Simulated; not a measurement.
# Cu4Sb4Mg4, PBE +U: a self-consistent calculation at fixed positions

Program: an electronic-structure code (development build), plane waves with its own PAW datasets. The cell is a known structure type with other elements put in, then strained and with its atoms displaced. It was generated, and needn't be a real material.

## Input

Lengths are in Å, energies in eV and positions fractional. Keys for the starting density, mixing and convergence are left out.

```yaml
crystal:
  lattice:
    - [4.082001, -0.020173, -6.398483]
    - [-0.013497, 4.058408, 0.004239]
    - [4.064098, -0.006821, 6.387115]
  atoms:
    - { symbol: Cu, position: [0.0351, 0.994737, 0.999777], spin: 1.0 }
    - { symbol: Cu, position: [0.52085, 0.924604, 0.527942], spin: 1.0 }
    - { symbol: Cu, position: [0.245112, 0.566449, 0.224873], spin: 1.0 }
    - { symbol: Cu, position: [0.794744, 0.518278, 0.753168], spin: 1.0 }
    - { symbol: Sb, position: [0.449009, 0.016189, 0.076261] }
    - { symbol: Sb, position: [0.88064, 0.013975, 0.547666] }
    - { symbol: Sb, position: [0.292931, 0.500849, 0.675215] }
    - { symbol: Sb, position: [0.825841, 0.528676, 0.126721] }
    - { symbol: Mg, position: [0.143522, 0.997587, 0.381267] }
    - { symbol: Mg, position: [0.566925, 0.937286, 0.832052] }
    - { symbol: Mg, position: [0.0934, 0.506209, 0.845584] }
    - { symbol: Mg, position: [0.651568, 0.469816, 0.414854] }
kpoints:
  mp_grid: { grid: [3, 5, 3], shift: [0.0, 0.5, 0.0] }
magnetization:
  spin_polarized: true
scf:
  occupations: { method: fermi_dirac }
hamiltonian:
  pseudopotentials: { kind: paw }
  xc: pbe
  hubbard:
    sites: [{ species: Cu, l: d, u_eff: 4.61 }]
    projectors: all-electron-ortho-atomic
basis:
  ecutwfc: 420
```

## Result

- Free energy: -60127.6803 eV per cell, -5010.6400 eV per atom (its zero depends on the PAW datasets)
- Energy extrapolated to zero smearing: -60127.6018 eV per cell
- Valence electrons: 176
- k-points at the start of the run: 23
- Spin: collinear, with every site's spin moment under 0.01 μB

Electrons near each atom are the smooth valence density's integral over a sphere (radii in Å: Cu 1.40, Sb 1.40, Mg 1.40). The spheres may overlap, only waves up to 11 Å⁻¹ are summed, and the values aren't ionic charges.

| Atom | Electrons |
|---|---|
| Cu 1 | 18.57 |
| Cu 2 | 18.70 |
| Cu 3 | 18.51 |
| Cu 4 | 18.81 |
| Sb 5 | 13.17 |
| Sb 6 | 13.32 |
| Sb 7 | 13.32 |
| Sb 8 | 13.13 |
| Mg 9 | 9.17 |
| Mg 10 | 9.54 |
| Mg 11 | 9.75 |
| Mg 12 | 9.40 |

Long-wave Fourier components of the smooth valence density, as the integral over the cell of the density times exp(-iG·r), in electrons:

| h k l | d, Å | Re | Im |
|---|---|---|---|
| 1 0 0 | 6.879 | 4.54 | 0.50 |
| 0 0 1 | 6.861 | 0.94 | 8.19 |
| 1 0 -1 | 6.393 | 41.3 | -9.49 |
| 1 0 1 | 4.073 | 0.85 | -8.12 |
| 0 1 0 | 4.058 | -0.74 | 18.4 |
| 2 0 -1 | 3.781 | 16.5 | -5.82 |
| 1 0 -2 | 3.772 | -1.97 | 3.05 |
| 1 -1 0 | 3.506 | -13.8 | 3.64 |
| 0 1 -1 | 3.500 | -4.39 | 2.56 |
| 0 1 1 | 3.486 | -2.83 | -5.56 |
| 1 1 0 | 3.485 | -8.19 | -8.83 |
| 2 0 0 | 3.439 | -1.42 | -1.40 |
| 0 0 2 | 3.431 | 5.21 | -13.4 |
| 1 -1 -1 | 3.429 | 4.05 | -14.8 |

This state isn't known to be the ground state.
